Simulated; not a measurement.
# Sn2Hf2Pd2, LDA: a self-consistent calculation at fixed positions

Program: an electronic-structure code (development build), plane waves with its own PAW datasets. The cell matches entry 1527754 of the Crystallography Open Database, at 0.966 times its volume per atom.

## Input

Lengths are in Å, energies in eV and positions fractional. Keys for the starting density, mixing and convergence are left out.

```yaml
crystal:
  lattice:
    - [0.0, 6.22597824, 6.22597824]
    - [3.11298912, 0.0, 3.11298912]
    - [3.11298912, 3.11298912, 0.0]
  atoms:
    - { symbol: Sn, position: [0.25, 0.5, 0.5] }
    - { symbol: Sn, position: [0.75, 0.5, 0.5] }
    - { symbol: Hf, position: [0.0, 0.0, 0.0] }
    - { symbol: Hf, position: [0.5, 0.0, 0.0] }
    - { symbol: Pd, position: [0.125, 0.25, 0.25] }
    - { symbol: Pd, position: [0.625, 0.25, 0.25] }
kpoints:
  mp_grid: { grid: [3, 5, 5], shift: [0.0, 0.0, 0.0] }
magnetization:
  spin_polarized: true
scf:
  occupations: { method: fermi_dirac }
hamiltonian:
  pseudopotentials: { kind: paw }
  xc: lda
basis:
  ecutwfc: 420
```

## Result

- Free energy: -56406.6145 eV per cell, -9401.1024 eV per atom (its zero depends on the PAW datasets)
- Energy extrapolated to zero smearing: -56406.6105 eV per cell
- Valence electrons: 116
- k-points at the start of the run: 24
- Spin: collinear, with every site's spin moment under 0.01 μB

Electrons near each atom are the smooth valence density's integral over a sphere (radii in Å: Sn 1.40, Hf 1.40, Pd 1.40). The spheres may overlap, only waves up to 11 Å⁻¹ are summed, and the values aren't ionic charges.

| Atom | Electrons |
|---|---|
| Sn 1 | 12.56 |
| Sn 2 | 12.56 |
| Hf 3 | 24.03 |
| Hf 4 | 24.03 |
| Pd 5 | 17.73 |
| Pd 6 | 17.73 |

Long-wave Fourier components of the smooth valence density, as its integral over the cell times exp(-iG·r), in electrons:

| h k l | d, Å | Re | Im |
|---|---|---|---|
| 0 0 1 | 3.595 | 19.7 | -26.4 |
| 0 1 0 | 3.595 | 19.7 | -26.4 |
| 2 0 0 | 3.595 | 19.7 | -26.4 |
| 2 1 1 | 3.595 | 19.7 | 26.4 |
| 0 1 1 | 3.113 | 28.5 | 0.00 |
| 2 0 1 | 3.113 | 28.5 | 0.00 |
| 2 1 0 | 3.113 | 28.5 | 0.00 |
| 0 1 -1 | 2.201 | 55.4 | 0.00 |
| 2 0 -1 | 2.201 | 55.4 | 0.00 |
| 2 1 2 | 2.201 | 55.4 | 0.00 |
| 2 2 1 | 2.201 | 55.4 | 0.00 |
| 2 -1 0 | 2.201 | 55.4 | 0.00 |
| 4 1 1 | 2.201 | 55.4 | 0.00 |
| 2 1 -1 | 1.877 | 13.0 | -13.0 |

This state isn't known to be the ground state.
